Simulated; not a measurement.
# Y2O8Ta2, r2SCAN: a self-consistent calculation at fixed positions

Program: an electronic-structure code (development build), plane waves with its own PAW datasets. The cell is strained, with displaced atoms. It was generated, and needn't be a real material.

## Input

Lengths are in Å, energies in eV and positions fractional. Keys for the starting density, mixing and convergence are left out.

```yaml
crystal:
  lattice:
    - [5.35194, 0.061461, 0.005388]
    - [0.063236, 5.484248, 0.145626]
    - [-0.574831, 0.129018, 5.201437]
  atoms:
    - { symbol: "Y", position: [0.249399, 0.758318, 0.995107] }
    - { symbol: "Y", position: [0.748469, 0.235211, 0.001555] }
    - { symbol: O, position: [0.499366, 0.427376, 0.259625] }
    - { symbol: O, position: [0.007302, 0.438886, 0.721603] }
    - { symbol: O, position: [0.514118, 0.579723, 0.737392] }
    - { symbol: O, position: [0.984681, 0.557632, 0.26017] }
    - { symbol: Ta, position: [0.254776, 0.302122, 0.511242] }
    - { symbol: Ta, position: [0.756616, 0.690598, 0.510705] }
    - { symbol: O, position: [0.093957, 0.075646, 0.256513] }
    - { symbol: O, position: [0.407873, 0.086604, 0.750167] }
    - { symbol: O, position: [0.901245, 0.915154, 0.749467] }
    - { symbol: O, position: [0.602885, 0.898893, 0.25257] }
kpoints:
  mp_grid: { grid: [4, 4, 4], shift: [0.0, 0.0, 0.5] }
magnetization:
  spin_polarized: false
scf:
  occupations: { method: fermi_dirac, width: 0.0202 }
  lower_state_search: "off"
hamiltonian:
  pseudopotentials: { kind: paw }
  xc: r2scan
basis:
  ecutwfc: 500
```

## Result

- Free energy: -32177.8951 eV per cell, -2681.4913 eV per atom (its zero depends on the PAW datasets)
- Energy extrapolated to zero smearing: -32177.8951 eV per cell
- Valence electrons: 96
- k-points at the start of the run: 32
- Spin: not polarised

Electrons near each atom are the smooth valence density's integral over a sphere (radii in Å: Y 1.40, O 0.95, Ta 1.40). The spheres may overlap, only waves up to 11 Å⁻¹ are summed, and the values aren't ionic charges.

| Atom | Electrons |
|---|---|
| Y 1 | 8.83 |
| Y 2 | 8.84 |
| O 3 | 5.76 |
| O 4 | 5.85 |
| O 5 | 5.82 |
| O 6 | 5.79 |
| Ta 7 | 11.76 |
| Ta 8 | 11.95 |
| O 9 | 5.73 |
| O 10 | 5.87 |
| O 11 | 5.79 |
| O 12 | 5.83 |

Long-wave Fourier components of the smooth valence density, as the integral over the cell of the density times exp(-iG·r), in electrons:

| h k l | d, Å | Re | Im |
|---|---|---|---|
| 0 1 0 | 5.478 | -6.84 | 0.72 |
| 1 0 0 | 5.319 | 0.16 | 1.24 |
| 0 0 1 | 5.197 | -5.74 | 1.29 |
| 1 0 -1 | 3.939 | -1.37 | 0.34 |
| 0 1 1 | 3.873 | 7.46 | 0.33 |
| 1 1 0 | 3.872 | -8.75 | -0.29 |
| 1 -1 0 | 3.762 | 8.53 | -0.87 |
| 0 1 -1 | 3.675 | 8.18 | 0.34 |
| 1 0 1 | 3.528 | -0.19 | -0.27 |
| 1 -1 -1 | 3.227 | -23.8 | 0.41 |
| 1 1 -1 | 3.170 | 25.1 | 1.83 |
| 1 1 1 | 3.043 | 22.5 | -0.65 |
| 1 -1 1 | 2.895 | -21.3 | 0.67 |
| 0 2 0 | 2.739 | 0.81 | -0.30 |

This state isn't known to be the ground state.
